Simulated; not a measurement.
# ScMn4Al8, a composed functional: a self-consistent calculation at fixed positions

Program: an electronic-structure code (development build), plane waves with its own PAW datasets. The cell is strained, with displaced atoms. It was generated, and needn't be a real material.

## Input

Lengths are in Å, energies in eV and positions fractional. Keys for the starting density, mixing and convergence are left out.

```yaml
crystal:
  lattice:
    - [-0.086411, 0.076215, 5.139239]
    - [4.32076, -4.379543, 2.428714]
    - [4.603218, 4.575589, -2.578454]
  atoms:
    - { symbol: Sc, position: [0.004656, 0.991107, 0.98492] }
    - { symbol: Mn, position: [0.520493, 0.014552, 0.483791] }
    - { symbol: Mn, position: [0.511185, 0.494241, 0.041857] }
    - { symbol: Mn, position: [0.041523, 0.96919, 0.469522] }
    - { symbol: Mn, position: [0.012432, 0.50139, 0.992462] }
    - { symbol: Al, position: [0.484184, 0.774616, 0.789383] }
    - { symbol: Al, position: [0.297007, 0.255168, 0.761616] }
    - { symbol: Al, position: [0.504544, 0.207981, 0.229491] }
    - { symbol: Al, position: [0.737308, 0.770778, 0.171523] }
    - { symbol: Al, position: [0.020435, 0.329184, 0.326432] }
    - { symbol: Al, position: [0.350508, 0.652246, 0.337845] }
    - { symbol: Al, position: [0.945059, 0.637487, 0.667942] }
    - { symbol: Al, position: [0.655731, 0.306543, 0.655994] }
kpoints:
  mp_grid: { grid: [4, 3, 3], shift: [0.5, 0.5, 0.5] }
magnetization:
  spin_polarized: false
scf:
  occupations: { method: fermi_dirac, width: 0.0422 }
  lower_state_search: "off"
hamiltonian:
  pseudopotentials: { kind: paw }
  xc:
    exchange: { pbe: { weight: 1.0, kappa: 1.076, mu: 0.1452 } }
    correlation: pbe
basis:
  ecutwfc: 420
```

## Result

- Free energy: -21825.0717 eV per cell, -1678.8517 eV per atom (its zero depends on the PAW datasets)
- Energy extrapolated to zero smearing: -21825.0371 eV per cell
- Valence electrons: 95
- k-points at the start of the run: 18
- Spin: not polarised

Electrons near each atom are the smooth valence density's integral over a sphere (radii in Å: Sc 1.40, Mn 1.40, Al 1.40). The spheres may overlap, only waves up to 11 Å⁻¹ are summed, and the values aren't ionic charges.

| Atom | Electrons |
|---|---|
| Sc 1 | 9.39 |
| Mn 2 | 14.79 |
| Mn 3 | 14.81 |
| Mn 4 | 14.59 |
| Mn 5 | 14.79 |
| Al 6 | 2.20 |
| Al 7 | 2.32 |
| Al 8 | 2.43 |
| Al 9 | 2.43 |
| Al 10 | 2.17 |
| Al 11 | 2.22 |
| Al 12 | 2.18 |
| Al 13 | 2.28 |

Long-wave Fourier components of the smooth valence density, as its integral over the cell times exp(-iG·r), in electrons:

| h k l | d, Å | Re | Im |
|---|---|---|---|
| 0 0 1 | 6.486 | 6.95 | -5.98 |
| 0 1 0 | 6.205 | 5.89 | 1.07 |
| 1 0 0 | 4.523 | 5.59 | -1.67 |
| 1 0 -1 | 4.518 | 7.98 | -1.71 |
| 0 1 -1 | 4.511 | -39.8 | 0.36 |
| 0 1 1 | 4.457 | -39.4 | -0.59 |
| 1 1 -1 | 4.405 | 5.98 | 3.36 |
| 1 1 0 | 4.385 | 6.04 | 3.20 |
| 0 0 2 | 3.243 | 44.0 | 2.71 |
| 1 0 1 | 3.222 | 6.91 | 4.22 |
| 1 0 -2 | 3.217 | 4.95 | -10.7 |
| 1 -1 0 | 3.199 | 5.27 | -5.39 |
| 1 -1 -1 | 3.188 | 8.39 | 7.02 |
| 1 1 -2 | 3.185 | 5.04 | 4.95 |

This state isn't known to be the ground state.
